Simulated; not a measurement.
# Ag2Ba2Te6Y2, a composed functional: a self-consistent calculation at fixed positions

Program: an electronic-structure code (development build), plane waves with its own PAW datasets. The cell is a known structure type with other elements put in, then strained and with its atoms displaced. It was generated, and needn't be a real material.

## Input

Lengths are in Å, energies in eV and positions fractional. Keys for the starting density, mixing and convergence are left out.

```yaml
crystal:
  lattice:
    - [4.501674, 0.019638, 0.033521]
    - [2.218027, -7.478609, 0.006373]
    - [-0.085971, -0.015945, -11.525351]
  atoms:
    - { symbol: Ag, position: [0.474504, 0.069945, 0.748117] }
    - { symbol: Ag, position: [0.543387, 0.938365, 0.249365] }
    - { symbol: Ba, position: [0.738596, 0.50326, 0.748831] }
    - { symbol: Ba, position: [0.238564, 0.503774, 0.248363] }
    - { symbol: Te, position: [0.355471, 0.281452, 0.94145] }
    - { symbol: Te, position: [0.642183, 0.725216, 0.439605] }
    - { symbol: Te, position: [0.640139, 0.724782, 0.058623] }
    - { symbol: Te, position: [0.352507, 0.272234, 0.558477] }
    - { symbol: "Y", position: [0.986167, 0.995074, 0.004874] }
    - { symbol: "Y", position: [0.005075, 0.99389, 0.491723] }
    - { symbol: Te, position: [0.06098, 0.85511, 0.747381] }
    - { symbol: Te, position: [0.931024, 0.142942, 0.251662] }
kpoints:
  mp_grid: { grid: [4, 3, 2], shift: [0.5, 0.0, 0.5] }
magnetization:
  spin_polarized: false
scf:
  occupations: { method: gaussian, width: 0.0177 }
  lower_state_search: "off"
hamiltonian:
  pseudopotentials: { kind: paw }
  xc: { exchange: r2scan, correlation: pbe }
basis:
  ecutwfc: 500
```

## Result

- Free energy: -76838.3165 eV per cell, -6403.1930 eV per atom (its zero depends on the PAW datasets)
- Energy extrapolated to zero smearing: -76838.3165 eV per cell
- Valence electrons: 176
- k-points at the start of the run: 12
- Spin: not polarised

Electrons near each atom are the smooth valence density's integral over a sphere (radii in Å: Ag 1.40, Ba 1.40, Te 1.40, Y 1.40). The spheres may overlap, only waves up to 11 Å⁻¹ are summed, and the values aren't ionic charges.

| Atom | Electrons |
|---|---|
| Ag 1 | 18.16 |
| Ag 2 | 18.19 |
| Ba 3 | 7.32 |
| Ba 4 | 7.32 |
| Te 5 | 14.21 |
| Te 6 | 14.25 |
| Te 7 | 14.25 |
| Te 8 | 14.24 |
| Y 9 | 8.68 |
| Y 10 | 8.71 |
| Te 11 | 14.28 |
| Te 12 | 14.32 |

Long-wave Fourier components of the smooth valence density, as its integral over the cell times exp(-iG·r), in electrons:

| h k l | d, Å | Re | Im |
|---|---|---|---|
| 0 0 1 | 11.524 | -0.47 | -0.99 |
| 0 1 0 | 7.488 | 43.5 | 0.31 |
| 0 1 1 | 6.287 | 10.7 | -1.15 |
| 0 1 -1 | 6.271 | -13.0 | 1.46 |
| 0 0 2 | 5.762 | -17.6 | -0.34 |
| 0 1 2 | 4.573 | -23.6 | 0.18 |
| 0 1 -2 | 4.561 | -23.8 | 1.20 |
| 1 0 0 | 4.321 | -23.6 | 2.19 |
| 1 1 0 | 4.300 | -27.2 | 3.74 |
| 1 0 -1 | 4.066 | -19.3 | 2.03 |
| 1 1 -1 | 4.047 | 19.8 | 1.12 |
| 1 0 1 | 4.026 | 18.3 | -0.27 |
| 1 1 1 | 4.011 | -18.7 | 1.25 |
| 0 0 3 | 3.841 | 1.58 | -1.85 |

This state isn't known to be the ground state.
